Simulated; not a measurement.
# NiO6PdF6FeSn, a composed functional: a self-consistent calculation at fixed positions

Program: an electronic-structure code (development build), plane waves with its own PAW datasets. The cell is a stack of two films. It was generated, and needn't be a real material.

## Input

Lengths are in Å, energies in eV and positions fractional. Keys for the starting density, mixing and convergence are left out.

```yaml
crystal:
  lattice:
    - [5.104701, 0.095165, -0.037507]
    - [-2.316327, 4.276484, -0.022882]
    - [-0.071631, -0.091294, 10.130676]
  atoms:
    - { symbol: Ni, position: [0.223729, 0.291357, 0.043174], spin: 2.0 }
    - { symbol: O, position: [0.902254, 0.986388, 0.135129] }
    - { symbol: O, position: [0.514489, 0.236636, 0.143031] }
    - { symbol: O, position: [0.285644, 0.627972, 0.129763] }
    - { symbol: O, position: [0.228104, 0.902102, 0.319589] }
    - { symbol: O, position: [0.593941, 0.646521, 0.327466] }
    - { symbol: O, position: [0.858285, 0.285009, 0.326127] }
    - { symbol: Pd, position: [0.55438, 0.942825, 0.2263], spin: 1.0 }
    - { symbol: F, position: [0.158208, 0.789819, 0.653553] }
    - { symbol: F, position: [0.217478, 0.309638, 0.761413] }
    - { symbol: F, position: [0.021656, 0.303472, 0.43181] }
    - { symbol: F, position: [0.674084, 0.942992, 0.66712] }
    - { symbol: F, position: [0.606087, 0.39362, 0.548115] }
    - { symbol: F, position: [0.784761, 0.402532, 0.880241] }
    - { symbol: Fe, position: [0.562096, 0.682084, 0.912576], spin: 4.0 }
    - { symbol: Sn, position: [0.910343, 0.341466, 0.651146] }
kpoints:
  mp_grid: { grid: [4, 4, 2], shift: [0.0, 0.0, 0.5] }
magnetization:
  spin_polarized: true
scf:
  occupations: { method: fermi_dirac, width: 0.1142 }
hamiltonian:
  pseudopotentials: { kind: paw }
  xc: { exchange: slater, correlation: lyp }
basis:
  ecutwfc: 420
```

## Result

- Free energy: -30719.3454 eV per cell, -1919.9591 eV per atom (its zero depends on the PAW datasets)
- Energy extrapolated to zero smearing: -30719.1281 eV per cell
- Valence electrons: 144
- k-points at the start of the run: 16
- Spin: collinear
- Total spin moment of the cell: about 9.5 μB

Electrons near each atom are the smooth valence density's integral over a sphere (radii in Å: Ni 1.38, O 0.95, Pd 1.40, F 0.96, Fe 1.40, Sn 1.40). The spheres may overlap, only waves up to 11 Å⁻¹ are summed, and the values aren't ionic charges. The spin moments are the program's own, from other spheres that don't overlap.

| Atom | Electrons | Spin moment, μB |
|---|---|---|
| Ni 1 | 18.20 | 1.24 |
| O 2 | 5.47 | 0.42 |
| O 3 | 5.60 | 0.47 |
| O 4 | 5.65 | 0.33 |
| O 5 | 5.29 | 0.96 |
| O 6 | 5.30 | 0.97 |
| O 7 | 5.74 | 0.13 |
| Pd 8 | 19.14 | 0.37 |
| F 9 | 6.62 | 0.00 |
| F 10 | 6.64 | 0.02 |
| F 11 | 6.81 | 0.03 |
| F 12 | 6.75 | 0.01 |
| F 13 | 6.62 | 0.01 |
| F 14 | 6.56 | 0.07 |
| Fe 15 | 14.73 | 3.33 |
| Sn 16 | 13.02 | 0.00 |

Long-wave Fourier components of the smooth valence density, as its integral over the cell times exp(-iG·r), in electrons:

| h k l | d, Å | Re | Im |
|---|---|---|---|
| 0 0 1 | 10.129 | 13.8 | -9.56 |
| 0 0 2 | 5.064 | -11.6 | -17.1 |
| 1 0 0 | 4.533 | -12.6 | 3.56 |
| 0 1 0 | 4.318 | -6.88 | -16.0 |
| 1 -1 0 | 4.253 | -1.67 | 29.9 |
| 1 0 -1 | 4.171 | -9.70 | -26.7 |
| 1 0 1 | 4.105 | -21.5 | -0.28 |
| 0 1 -1 | 3.998 | -5.64 | 21.5 |
| 0 1 1 | 3.947 | -0.81 | -18.7 |
| 1 -1 -1 | 3.924 | 20.2 | 6.84 |
| 1 -1 1 | 3.918 | 30.1 | 15.4 |
| 1 0 -2 | 3.414 | 16.0 | -2.80 |
| 0 0 3 | 3.376 | 15.1 | 9.18 |
| 1 0 2 | 3.343 | -5.62 | -14.1 |

This state isn't known to be the ground state.
